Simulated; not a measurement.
# NiLu, a composed functional: a self-consistent calculation at fixed positions

Program: an electronic-structure code (development build), plane waves with its own PAW datasets. The cell is a known structure type with other elements put in, at an estimated volume. It was generated, and needn't be a real material.

## Input

Lengths are in Å, energies in eV and positions fractional. Keys for the starting density, mixing and convergence are left out.

```yaml
crystal:
  lattice:
    - [3.22, 0.0, 0.0]
    - [0.0, 3.22, 0.0]
    - [0.0, 0.0, 3.22]
  atoms:
    - { symbol: Ni, position: [0.5, 0.5, 0.5] }
    - { symbol: Lu, position: [0.0, 0.0, 0.0] }
kpoints:
  mp_grid: { grid: [6, 6, 6], shift: [0.0, 0.0, 0.0] }
magnetization:
  spin_polarized: false
scf:
  occupations: { method: fermi_dirac }
  lower_state_search: "off"
hamiltonian:
  pseudopotentials: { kind: paw }
  xc: { exchange: r2scan, correlation: pbe }
basis:
  ecutwfc: 500
```

## Result

- Free energy: -20586.8869 eV per cell, -10293.4435 eV per atom (its zero depends on the PAW datasets)
- Energy extrapolated to zero smearing: -20586.8732 eV per cell
- Valence electrons: 43
- k-points at the start of the run: 20
- Spin: not polarised

Electrons near each atom are the smooth valence density's integral over a sphere (radii in Å: Ni 1.38, Lu 1.40). The spheres may overlap, only waves up to 11 Å⁻¹ are summed, and the values aren't ionic charges.

| Atom | Electrons |
|---|---|
| Ni 1 | 17.71 |
| Lu 2 | 23.06 |

Long-wave Fourier components of the smooth valence density, as the integral over the cell of the density times exp(-iG·r), in electrons:

| h k l | d, Å | Re | Im |
|---|---|---|---|
| 0 0 1 | 3.220 | 3.76 | 0.00 |
| 0 1 0 | 3.220 | 3.76 | 0.00 |
| 1 0 0 | 3.220 | 3.76 | 0.00 |
| 0 1 1 | 2.277 | 25.7 | 0.00 |
| 0 1 -1 | 2.277 | 25.7 | 0.00 |
| 1 0 1 | 2.277 | 25.7 | 0.00 |
| 1 0 -1 | 2.277 | 25.7 | 0.00 |
| 1 1 0 | 2.277 | 25.7 | 0.00 |
| 1 -1 0 | 2.277 | 25.7 | 0.00 |
| 1 1 1 | 1.859 | 1.90 | 0.00 |
| 1 1 -1 | 1.859 | 1.90 | 0.00 |
| 1 -1 1 | 1.859 | 1.90 | 0.00 |
| 1 -1 -1 | 1.859 | 1.90 | 0.00 |
| 0 0 2 | 1.610 | 18.1 | 0.00 |

This state isn't known to be the ground state. Spin polarisation was switched off, and a magnetic state may lie much lower.
